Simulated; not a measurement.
# Sm4In2, PBE: a self-consistent calculation at fixed positions

Program: an electronic-structure code (development build), plane waves with its own PAW datasets. The cell is strained, with displaced atoms. It was generated, and needn't be a real material.

## Input

Lengths are in Å, energies in eV and positions fractional. Keys for the starting density, mixing and convergence are left out.

```yaml
crystal:
  lattice:
    - [2.679577, 4.647603, -0.001249]
    - [-2.679672, 4.647658, -0.000273]
    - [-0.001218, -0.001096, 6.694799]
  atoms:
    - { symbol: Sm, position: [0.308318, 0.349102, 0.789391], spin: 5.0 }
    - { symbol: Sm, position: [0.652496, 0.680945, 0.272446], spin: 5.0 }
    - { symbol: In, position: [0.357092, 0.344731, 0.215883] }
    - { symbol: In, position: [0.650523, 0.684184, 0.755769] }
    - { symbol: Sm, position: [0.03521, 0.005117, 0.998729], spin: 5.0 }
    - { symbol: Sm, position: [0.986323, 0.990547, 0.467912], spin: 5.0 }
kpoints:
  mp_grid: { grid: [4, 4, 3], shift: [0.0, 0.0, 0.0] }
magnetization:
  spin_polarized: true
scf:
  occupations: { method: fermi_dirac }
hamiltonian:
  pseudopotentials: { kind: paw }
  xc: pbe
basis:
  ecutwfc: 420
```

## Result

- Free energy: -44175.2396 eV per cell, -7362.5399 eV per atom (its zero depends on the PAW datasets)
- Energy extrapolated to zero smearing: -44174.7694 eV per cell
- Valence electrons: 90
- k-points at the start of the run: 26
- Spin: collinear
- Total spin moment of the cell: about 24.1 μB

Electrons near each atom are the smooth valence density's integral over a sphere (radii in Å: Sm 1.40, In 1.40). The spheres may overlap, only waves up to 11 Å⁻¹ are summed, and the values aren't ionic charges. The spin moments are the program's own, from other spheres that don't overlap.

| Atom | Electrons | Spin moment, μB |
|---|---|---|
| Sm 1 | 13.88 | 5.58 |
| Sm 2 | 13.87 | 5.65 |
| In 3 | 11.68 | -0.03 |
| In 4 | 11.60 | -0.02 |
| Sm 5 | 13.86 | 5.76 |
| Sm 6 | 13.83 | 5.79 |

Long-wave Fourier components of the smooth valence density, as its integral over the cell times exp(-iG·r), in electrons:

| h k l | d, Å | Re | Im |
|---|---|---|---|
| 0 0 1 | 6.695 | 4.62 | -2.70 |
| 1 1 0 | 4.648 | 2.65 | -0.69 |
| 0 1 0 | 4.643 | 2.10 | 2.36 |
| 1 0 0 | 4.643 | 0.11 | -2.72 |
| 1 1 -1 | 3.818 | -0.46 | 5.27 |
| 1 1 1 | 3.817 | -2.43 | -3.57 |
| 1 0 -1 | 3.816 | -5.53 | -8.69 |
| 0 1 1 | 3.816 | 0.41 | -8.03 |
| 0 1 -1 | 3.815 | -4.17 | -3.43 |
| 1 0 1 | 3.814 | 2.57 | -7.59 |
| 0 0 2 | 3.347 | -15.1 | 8.25 |
| 1 1 -2 | 2.717 | 26.2 | -0.84 |
| 1 0 -2 | 2.716 | 30.7 | -3.58 |
| 1 1 2 | 2.716 | 29.2 | 0.44 |

This state isn't known to be the ground state. An open f shell has many self-consistent states, and a run often ends in a higher one.
